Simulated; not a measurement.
# F8Sr4Pr2, r2SCAN: a self-consistent calculation at fixed positions

Program: an electronic-structure code (development build), plane waves with its own PAW datasets. The cell is a known structure type with other elements put in, at an estimated volume. It was generated, and needn't be a real material.

## Input

Lengths are in Å, energies in eV and positions fractional. Keys for the starting density, mixing and convergence are left out.

```yaml
crystal:
  lattice:
    - [6.235594, 0.0, 0.0]
    - [0.0, 10.468478, 0.0]
    - [0.0, 0.0, 3.655149]
  atoms:
    - { symbol: F, position: [0.355, 0.3089, 0.0] }
    - { symbol: F, position: [0.645, 0.6911, 0.0] }
    - { symbol: F, position: [0.855, 0.1911, 0.0] }
    - { symbol: F, position: [0.145, 0.8089, 0.0] }
    - { symbol: Sr, position: [0.0643, 0.32083, 0.5] }
    - { symbol: Sr, position: [0.9357, 0.67917, 0.5] }
    - { symbol: Sr, position: [0.5643, 0.17917, 0.5] }
    - { symbol: Sr, position: [0.4357, 0.82083, 0.5] }
    - { symbol: Pr, position: [0.0, 0.0, 0.0] }
    - { symbol: Pr, position: [0.5, 0.5, 0.0] }
    - { symbol: F, position: [0.2291, 0.0469, 0.5] }
    - { symbol: F, position: [0.7709, 0.9531, 0.5] }
    - { symbol: F, position: [0.7291, 0.4531, 0.5] }
    - { symbol: F, position: [0.2709, 0.5469, 0.5] }
kpoints:
  mp_grid: { grid: [3, 2, 5], shift: [0.5, 0.0, 0.5] }
magnetization:
  spin_polarized: false
scf:
  occupations: { method: fermi_dirac }
  lower_state_search: standard
hamiltonian:
  pseudopotentials: { kind: paw }
  xc: r2scan
basis:
  ecutwfc: 500
```

## Result

- Free energy: -34610.5459 eV per cell, -2472.1818 eV per atom (its zero depends on the PAW datasets)
- Energy extrapolated to zero smearing: -34610.2257 eV per cell
- Valence electrons: 122
- k-points at the start of the run: 12
- Spin: not polarised

Electrons near each atom are the smooth valence density's integral over a sphere (radii in Å: F 0.96, Sr 1.40, Pr 1.40). The spheres may overlap, only waves up to 11 Å⁻¹ are summed, and the values aren't ionic charges.

| Atom | Electrons |
|---|---|
| F 1 | 6.79 |
| F 2 | 6.79 |
| F 3 | 6.79 |
| F 4 | 6.79 |
| Sr 5 | 8.12 |
| Sr 6 | 8.12 |
| Sr 7 | 8.12 |
| Sr 8 | 8.12 |
| Pr 9 | 10.69 |
| Pr 10 | 10.69 |
| F 11 | 6.76 |
| F 12 | 6.76 |
| F 13 | 6.76 |
| F 14 | 6.76 |

Long-wave Fourier components of the smooth valence density, as its integral over the cell times exp(-iG·r), in electrons:

| h k l | d, Å | Re | Im |
|---|---|---|---|
| 1 1 0 | 5.357 | 16.2 | 0.00 |
| 1 -1 0 | 5.357 | 16.2 | 0.00 |
| 0 2 0 | 5.234 | 3.55 | 0.00 |
| 1 2 0 | 4.009 | 7.04 | 0.00 |
| 1 -2 0 | 4.009 | -7.04 | 0.00 |
| 0 0 1 | 3.655 | -7.84 | 0.00 |
| 2 0 0 | 3.118 | -1.30 | 0.00 |
| 1 3 0 | 3.045 | 18.1 | 0.00 |
| 1 -3 0 | 3.045 | 18.1 | 0.00 |
| 1 1 1 | 3.019 | 20.6 | 0.00 |
| 1 1 -1 | 3.019 | 20.6 | 0.00 |
| 1 -1 1 | 3.019 | 20.6 | 0.00 |
| 1 -1 -1 | 3.019 | 20.6 | 0.00 |
| 0 2 1 | 2.997 | -11.0 | 0.00 |

This state isn't known to be the ground state.
